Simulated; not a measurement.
# Cs2Br6Fe2, a composed functional: a self-consistent calculation at fixed positions

Program: an electronic-structure code (development build), plane waves with its own PAW datasets. The cell is a known structure type with other elements put in, then strained and with its atoms displaced. It was generated, and needn't be a real material.

## Input

Lengths are in Å, energies in eV and positions fractional. Keys for the starting density, mixing and convergence are left out.

```yaml
crystal:
  lattice:
    - [3.855309, 6.683329, 0.038467]
    - [-3.885593, 6.700813, 0.008973]
    - [0.024585, 0.022831, 6.465662]
  atoms:
    - { symbol: Cs, position: [0.336089, 0.321698, 0.716809] }
    - { symbol: Cs, position: [0.667679, 0.677174, 0.245029] }
    - { symbol: Br, position: [0.156688, 0.161648, 0.237795] }
    - { symbol: Br, position: [0.850985, 0.323088, 0.760468] }
    - { symbol: Br, position: [0.658282, 0.209099, 0.238525] }
    - { symbol: Br, position: [0.841352, 0.826418, 0.731137] }
    - { symbol: Br, position: [0.153795, 0.668003, 0.26146] }
    - { symbol: Br, position: [0.312626, 0.817315, 0.775649] }
    - { symbol: Fe, position: [0.998588, 0.023826, 0.016206] }
    - { symbol: Fe, position: [0.988167, 0.006936, 0.48574] }
kpoints:
  mp_grid: { grid: [3, 3, 3], shift: [0.5, 0.5, 0.0] }
magnetization:
  spin_polarized: false
scf:
  occupations: { method: fermi_dirac }
  lower_state_search: "off"
hamiltonian:
  pseudopotentials: { kind: paw }
  xc: { exchange: r2scan, correlation: pbesol }
basis:
  ecutwfc: 500
```

## Result

- Free energy: -37175.8837 eV per cell, -3717.5884 eV per atom (its zero depends on the PAW datasets)
- Energy extrapolated to zero smearing: -37175.8828 eV per cell
- Valence electrons: 92
- k-points at the start of the run: 14
- Spin: not polarised

Electrons near each atom are the smooth valence density's integral over a sphere (radii in Å: Cs 1.40, Br 1.40, Fe 1.40). The spheres may overlap, only waves up to 11 Å⁻¹ are summed, and the values aren't ionic charges.

| Atom | Electrons |
|---|---|
| Cs 1 | 6.68 |
| Cs 2 | 6.68 |
| Br 3 | 6.14 |
| Br 4 | 6.10 |
| Br 5 | 6.10 |
| Br 6 | 6.08 |
| Br 7 | 6.09 |
| Br 8 | 6.09 |
| Fe 9 | 15.07 |
| Fe 10 | 14.92 |

Long-wave Fourier components of the smooth valence density, as the integral over the cell of the density times exp(-iG·r), in electrons:

| h k l | d, Å | Re | Im |
|---|---|---|---|
| 0 1 0 | 6.714 | 27.4 | -3.03 |
| 1 1 0 | 6.692 | 29.5 | -1.60 |
| 1 0 0 | 6.688 | 30.2 | 0.75 |
| 0 0 1 | 6.465 | -0.12 | -2.96 |
| 1 0 1 | 4.672 | 1.72 | -2.25 |
| 1 1 1 | 4.666 | -0.56 | -7.93 |
| 0 1 -1 | 4.664 | 0.25 | 0.47 |
| 0 1 1 | 4.650 | 1.05 | -3.13 |
| 1 1 -1 | 4.633 | 3.15 | -2.47 |
| 1 0 -1 | 4.625 | -1.90 | 1.31 |
| 1 2 0 | 3.873 | 24.6 | -5.52 |
| 1 -1 0 | 3.870 | 25.9 | 2.07 |
| 2 1 0 | 3.858 | 26.0 | -1.79 |
| 0 2 0 | 3.357 | 6.18 | -4.27 |

This state isn't known to be the ground state. Spin polarisation was switched off, and a magnetic state may lie much lower.
